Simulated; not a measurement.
# Mn2IrO3, PBE with spin-orbit coupling: a self-consistent calculation at fixed positions

Program: an electronic-structure code (development build), plane waves with its own PAW datasets. The cell is a known structure type with other elements put in, then strained and with its atoms displaced. It was generated, and needn't be a real material.

## Input

Lengths are in Å, energies in eV and positions fractional. Keys for the starting density, mixing and convergence are left out.

```yaml
crystal:
  lattice:
    - [2.754788, 4.586532, -0.113921]
    - [-2.621674, 4.509678, -0.107488]
    - [-0.004326, -0.085957, 3.539609]
  atoms:
    - { symbol: Mn, position: [0.32993, 0.344241, 0.482334], spin: 4.5, spin_axis: [-0.00122, -0.02428, 0.9997] }
    - { symbol: Mn, position: [0.657788, 0.661702, 0.491607], spin: -4.5, spin_axis: [-0.00122, -0.02428, 0.9997] }
    - { symbol: Ir, position: [0.000465, 0.0075, 0.000206], spin: 1, spin_axis: [-0.00122, -0.02428, 0.9997] }
    - { symbol: O, position: [0.496647, 0.50724, 0.992742] }
    - { symbol: O, position: [0.49311, 0.996629, 0.007588] }
    - { symbol: O, position: [0.002646, 0.501068, 0.993243] }
kpoints:
  mp_grid: { grid: [4, 4, 5], shift: [0.5, 0.5, 0.5] }
magnetization:
  noncollinear: true
  spin_orbit: true
scf:
  occupations: { method: cold, width: 0.0626 }
hamiltonian:
  pseudopotentials: { kind: paw_fr }
  xc: pbe
basis:
  ecutwfc: 420
```

## Result

- Free energy: -21459.8010 eV per cell, -3576.6335 eV per atom (its zero depends on the PAW datasets)
- Energy extrapolated to zero smearing: -21459.8015 eV per cell
- Valence electrons: 65
- k-points at the start of the run: 80
- Spin: spinor wavefunctions
- Total spin moment of the cell: about (-0.2, 4.2, -0.7) μB

Electrons near each atom are the smooth valence density's integral over a sphere (radii in Å: Mn 1.40, Ir 1.40, O 0.95). The spheres may overlap, only waves up to 11 Å⁻¹ are summed, and the values aren't ionic charges. The spin moments are the program's own, under a smooth weight round each atom that overlaps its neighbours', so an atom can show some of a neighbour's spin and they needn't add up to the total.

| Atom | Electrons | Spin moment (x, y, z), μB |
|---|---|---|
| Mn 1 | 13.78 | 3.39, 2.10, -0.12 |
| Mn 2 | 13.79 | -3.56, 1.72, -0.56 |
| Ir 3 | 15.21 | -0.01, 0.02, 0.01 |
| O 4 | 5.47 | -0.02, 0.06, -0.01 |
| O 5 | 5.45 | -0.01, 0.03, 0.00 |
| O 6 | 5.46 | 0.00, 0.05, -0.01 |

Long-wave Fourier components of the smooth valence density, as its integral over the cell times exp(-iG·r), in electrons:

| h k l | d, Å | Re | Im |
|---|---|---|---|
| 1 0 0 | 4.686 | -4.81 | -0.97 |
| 0 1 0 | 4.569 | -5.53 | 0.01 |
| 1 1 0 | 4.543 | -3.03 | -1.23 |
| 0 0 1 | 3.537 | 3.54 | -1.66 |
| 1 0 -1 | 2.859 | 15.8 | -1.02 |
| 1 1 -1 | 2.859 | 13.3 | -1.46 |
| 0 1 -1 | 2.829 | 16.1 | -0.66 |
| 1 0 1 | 2.788 | 14.4 | 0.97 |
| 0 1 1 | 2.765 | 14.9 | -0.06 |
| 1 1 1 | 2.727 | 13.7 | 0.41 |
| 1 -1 0 | 2.687 | 24.0 | 1.72 |
| 2 1 0 | 2.672 | 23.8 | 1.26 |
| 1 2 0 | 2.607 | 23.3 | -1.00 |
| 2 0 0 | 2.343 | 10.1 | -0.34 |

This state isn't known to be the ground state.
